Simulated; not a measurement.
# LuTl, PBE: a self-consistent calculation at fixed positions

Program: an electronic-structure code (development build), plane waves with its own PAW datasets. The cell is a known structure type with other elements put in, at an estimated volume. It was generated, and needn't be a real material.

## Input

Lengths are in Å, energies in eV and positions fractional. Keys for the starting density, mixing and convergence are left out.

```yaml
crystal:
  lattice:
    - [3.752053, 0.0, 0.0]
    - [0.0, 3.752053, 0.0]
    - [0.0, 0.0, 3.752053]
  atoms:
    - { symbol: Lu, position: [0.0, 0.0, 0.0] }
    - { symbol: Tl, position: [0.5, 0.5, 0.5] }
kpoints:
  mp_grid: { grid: [5, 5, 5], shift: [0.0, 0.0, 0.0] }
magnetization:
  spin_polarized: false
scf:
  occupations: { method: methfessel_paxton, width: 0.0178 }
  lower_state_search: "off"
hamiltonian:
  pseudopotentials: { kind: paw }
  xc: pbe
basis:
  ecutwfc: 420
```

## Result

- Free energy: -26177.0711 eV per cell, -13088.5356 eV per atom (its zero depends on the PAW datasets)
- Energy extrapolated to zero smearing: -26177.0711 eV per cell
- Valence electrons: 38
- k-points at the start of the run: 10
- Spin: not polarised

Electrons near each atom are the smooth valence density's integral over a sphere (radii in Å: Lu 1.40, Tl 1.40). The spheres may overlap, only waves up to 11 Å⁻¹ are summed, and the values aren't ionic charges.

| Atom | Electrons |
|---|---|
| Lu 1 | 22.77 |
| Tl 2 | 11.42 |

Long-wave Fourier components of the smooth valence density, as its integral over the cell times exp(-iG·r), in electrons:

| h k l | d, Å | Re | Im |
|---|---|---|---|
| 0 0 1 | 3.752 | 10.6 | 0.00 |
| 0 1 0 | 3.752 | 10.6 | 0.00 |
| 1 0 0 | 3.752 | 10.6 | 0.00 |
| 0 1 1 | 2.653 | 21.8 | 0.00 |
| 0 1 -1 | 2.653 | 21.8 | 0.00 |
| 1 0 1 | 2.653 | 21.8 | 0.00 |
| 1 0 -1 | 2.653 | 21.8 | 0.00 |
| 1 1 0 | 2.653 | 21.8 | 0.00 |
| 1 -1 0 | 2.653 | 21.8 | 0.00 |
| 1 1 1 | 2.166 | 9.30 | 0.00 |
| 1 1 -1 | 2.166 | 9.30 | 0.00 |
| 1 -1 1 | 2.166 | 9.30 | 0.00 |
| 1 -1 -1 | 2.166 | 9.30 | 0.00 |
| 0 0 2 | 1.876 | 15.0 | 0.00 |

This state isn't known to be the ground state.
